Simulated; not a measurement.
# Mg3IF3, r2SCAN with spin-orbit coupling: a self-consistent calculation at fixed positions

Program: an electronic-structure code (development build), plane waves with its own PAW datasets. The cell is a known structure type with other elements put in, at an estimated volume. It was generated, and needn't be a real material.

## Input

Lengths are in Å, energies in eV and positions fractional. Keys for the starting density, mixing and convergence are left out.

```yaml
crystal:
  lattice:
    - [4.67875, 0.0, 0.0]
    - [0.0, 4.67875, 0.0]
    - [0.0, 0.0, 4.67875]
  atoms:
    - { symbol: Mg, position: [0.0, 0.5, 0.5] }
    - { symbol: Mg, position: [0.5, 0.0, 0.5] }
    - { symbol: Mg, position: [0.5, 0.5, 0.0] }
    - { symbol: I, position: [0.5, 0.5, 0.5] }
    - { symbol: F, position: [0.5, 0.0, 0.0] }
    - { symbol: F, position: [0.0, 0.5, 0.0] }
    - { symbol: F, position: [0.0, 0.0, 0.5] }
kpoints:
  mp_grid: { grid: [4, 4, 4], shift: [0.0, 0.0, 0.0] }
magnetization:
  noncollinear: true
  spin_orbit: true
scf:
  occupations: { method: methfessel_paxton, width: 0.017 }
hamiltonian:
  pseudopotentials: { kind: paw_fr }
  xc: r2scan
basis:
  ecutwfc: 500
```

## Result

- Free energy: -15720.3789 eV per cell, -2245.7684 eV per atom (its zero depends on the PAW datasets)
- Energy extrapolated to zero smearing: -15720.3787 eV per cell
- Valence electrons: 68
- k-points at the start of the run: 10
- Spin: spinor wavefunctions, with every site's spin moment under 0.01 μB

Electrons near each atom are the smooth valence density's integral over a sphere (radii in Å: Mg 1.40, I 1.40, F 0.96). The spheres may overlap, only waves up to 11 Å⁻¹ are summed, and the values aren't ionic charges.

| Atom | Electrons |
|---|---|
| Mg 1 | 9.46 |
| Mg 2 | 9.46 |
| Mg 3 | 9.46 |
| I 4 | 15.82 |
| F 5 | 6.69 |
| F 6 | 6.69 |
| F 7 | 6.69 |

Long-wave Fourier components of the smooth valence density, as its integral over the cell times exp(-iG·r), in electrons:

| h k l | d, Å | Re | Im |
|---|---|---|---|
| 0 0 1 | 4.679 | -15.2 | 0.00 |
| 0 1 0 | 4.679 | -15.2 | 0.00 |
| 1 0 0 | 4.679 | -15.2 | 0.00 |
| 0 1 1 | 3.308 | -2.05 | 0.00 |
| 0 1 -1 | 3.308 | -2.05 | 0.00 |
| 1 0 1 | 3.308 | -2.05 | 0.00 |
| 1 0 -1 | 3.308 | -2.05 | 0.00 |
| 1 1 0 | 3.308 | -2.05 | 0.00 |
| 1 -1 0 | 3.308 | -2.05 | 0.00 |
| 1 1 1 | 2.701 | -4.47 | 0.00 |
| 1 1 -1 | 2.701 | -4.47 | 0.00 |
| 1 -1 1 | 2.701 | -4.47 | 0.00 |
| 1 -1 -1 | 2.701 | -4.47 | 0.00 |
| 0 0 2 | 2.339 | 40.8 | 0.00 |

A later search on this cell and these settings reached a state 14 meV per atom lower, so the state above isn't the ground state.
